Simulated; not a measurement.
# B3N5LiSr4, PBE: a self-consistent calculation at fixed positions

Program: an electronic-structure code (development build), plane waves with its own PAW datasets. The cell is a crystal's, with a point defect. It was generated, and needn't be a real material.

## Input

Lengths are in Å, energies in eV and positions fractional. Keys for the starting density, mixing and convergence are left out.

```yaml
crystal:
  lattice:
    - [-3.753056, 3.601433, 3.758557]
    - [3.850062, -3.51732, 3.77145]
    - [3.750795, 3.51506, -3.674444]
  atoms:
    - { symbol: B, position: [0.00336, 0.498236, 0.494812] }
    - { symbol: B, position: [0.498146, 0.000415, 0.495625] }
    - { symbol: B, position: [0.503674, 0.505603, 0.997201] }
    - { symbol: "N", position: [0.996079, 0.316935, 0.315732] }
    - { symbol: "N", position: [0.013499, 0.682624, 0.685236] }
    - { symbol: "N", position: [0.693347, 0.010152, 0.69555] }
    - { symbol: "N", position: [0.32452, 0.316612, 0.001301] }
    - { symbol: "N", position: [0.678384, 0.684159, 3.6e-05] }
    - { symbol: Li, position: [0.999895, 0.99976, 0.998175] }
    - { symbol: Sr, position: [0.509053, 0.503819, 0.493506] }
    - { symbol: Sr, position: [0.501295, 0.000161, 0.995481] }
    - { symbol: Sr, position: [0.997407, 0.000359, 0.502022] }
    - { symbol: Sr, position: [0.01097, 0.513064, 0.016877] }
kpoints:
  mp_grid: { grid: [4, 4, 4], shift: [0.5, 0.5, 0.5] }
magnetization:
  spin_polarized: false
scf:
  occupations: { method: fermi_dirac }
  lower_state_search: "off"
hamiltonian:
  pseudopotentials: { kind: paw }
  xc: pbe
basis:
  ecutwfc: 420
```

## Result

- Free energy: -16780.4764 eV per cell, -1290.8059 eV per atom (its zero depends on the PAW datasets)
- Energy extrapolated to zero smearing: -16780.3951 eV per cell
- Valence electrons: 77
- k-points at the start of the run: 32
- Spin: not polarised

Electrons near each atom are the smooth valence density's integral over a sphere (radii in Å: B 1.15, N 1.02, Li 1.40, Sr 1.40). The spheres may overlap, only waves up to 11 Å⁻¹ are summed, and the values aren't ionic charges.

| Atom | Electrons |
|---|---|
| B 1 | 4.26 |
| B 2 | 3.28 |
| B 3 | 4.30 |
| N 4 | 5.09 |
| N 5 | 5.04 |
| N 6 | 5.01 |
| N 7 | 5.02 |
| N 8 | 5.12 |
| Li 9 | 2.72 |
| Sr 10 | 8.10 |
| Sr 11 | 8.13 |
| Sr 12 | 8.11 |
| Sr 13 | 8.11 |

Long-wave Fourier components of the smooth valence density, as its integral over the cell times exp(-iG·r), in electrons:

| h k l | d, Å | Re | Im |
|---|---|---|---|
| 0 1 0 | 5.418 | -2.55 | 0.53 |
| 1 0 -1 | 5.280 | -3.28 | -0.07 |
| 1 0 0 | 5.231 | 3.53 | 4.06 |
| 1 -1 0 | 5.197 | 3.13 | 4.13 |
| 0 0 1 | 5.191 | 4.03 | 3.39 |
| 0 1 -1 | 5.112 | 3.72 | -4.94 |
| 1 -1 -1 | 3.800 | -9.22 | 0.03 |
| 1 1 -1 | 3.763 | -9.21 | 0.42 |
| 1 -1 1 | 3.558 | -2.24 | -2.34 |
| 0 1 1 | 3.099 | -8.41 | 4.72 |
| 1 1 0 | 3.098 | -7.92 | 3.88 |
| 1 -2 0 | 3.076 | -8.43 | 3.78 |
| 2 -1 -1 | 3.050 | -8.76 | 2.10 |
| 0 2 -1 | 3.049 | -9.08 | -3.28 |

This state isn't known to be the ground state.
